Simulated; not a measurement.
# GdH4, PBE: a self-consistent calculation at fixed positions

Program: an electronic-structure code (development build), plane waves with its own PAW datasets. The system is an isolated atom, molecule or cluster in a periodic box.

## Input

Lengths are in Å, energies in eV and positions fractional. Keys for the starting density, mixing and convergence are left out.

```yaml
crystal:
  lattice:
    - [12.558323, 0.0, 0.0]
    - [0.0, 12.615469, 0.0]
    - [0.0, 0.0, 12.680372]
  atoms:
    - { symbol: Gd, position: [0.510960888, 0.512753761, 0.487752197] }
    - { symbol: H, position: [0.434879435, 0.613082646, 0.620935292] }
    - { symbol: H, position: [0.616927499, 0.381014897, 0.557934639] }
    - { symbol: H, position: [0.617251327, 0.618985103, 0.379064708] }
    - { symbol: H, position: [0.382748673, 0.440372499, 0.387741286] }
kpoints:
  mp_grid: { grid: [1, 1, 1], shift: [0.0, 0.0, 0.0] }
magnetization:
  spin_polarized: false
scf:
  occupations: { method: gaussian, width: 0.1155 }
  lower_state_search: "off"
hamiltonian:
  pseudopotentials: { kind: paw }
  xc: pbe
basis:
  ecutwfc: 420
```

## Result

- Free energy: -9383.3090 eV per cell, -1876.6618 eV per atom (its zero depends on the PAW datasets)
- Energy extrapolated to zero smearing: -9383.2486 eV per cell
- Valence electrons: 22
- k-points at the start of the run: 1
- Spin: not polarised

Electrons near each atom are the smooth valence density's integral over a sphere (radii in Å: Gd 1.40, H 0.66). The spheres may overlap, only waves up to 11 Å⁻¹ are summed, and the values aren't ionic charges.

| Atom | Electrons |
|---|---|
| Gd 1 | 15.62 |
| H 2 | 0.56 |
| H 3 | 0.56 |
| H 4 | 0.55 |
| H 5 | 0.57 |

Long-wave Fourier components of the smooth valence density, as its integral over the cell times exp(-iG·r), in electrons:

| h k l | d, Å | Re | Im |
|---|---|---|---|
| 0 0 1 | 12.680 | -20.2 | -1.62 |
| 0 1 0 | 12.616 | -20.2 | 1.66 |
| 1 0 0 | 12.558 | -20.2 | 1.46 |
| 0 1 1 | 8.943 | 18.9 | 0.28 |
| 0 1 -1 | 8.943 | 18.6 | -2.93 |
| 1 0 1 | 8.923 | 18.9 | -0.13 |
| 1 0 -1 | 8.923 | 18.6 | -2.79 |
| 1 1 0 | 8.900 | 18.7 | -2.81 |
| 1 -1 0 | 8.900 | 18.8 | 0.50 |
| 1 1 1 | 7.285 | -17.6 | 2.15 |
| 1 1 -1 | 7.285 | -17.5 | 2.97 |
| 1 -1 1 | 7.285 | -17.5 | -2.46 |
| 1 -1 -1 | 7.285 | -17.5 | 2.12 |
| 0 0 2 | 6.340 | 16.0 | 2.66 |

This state isn't known to be the ground state.
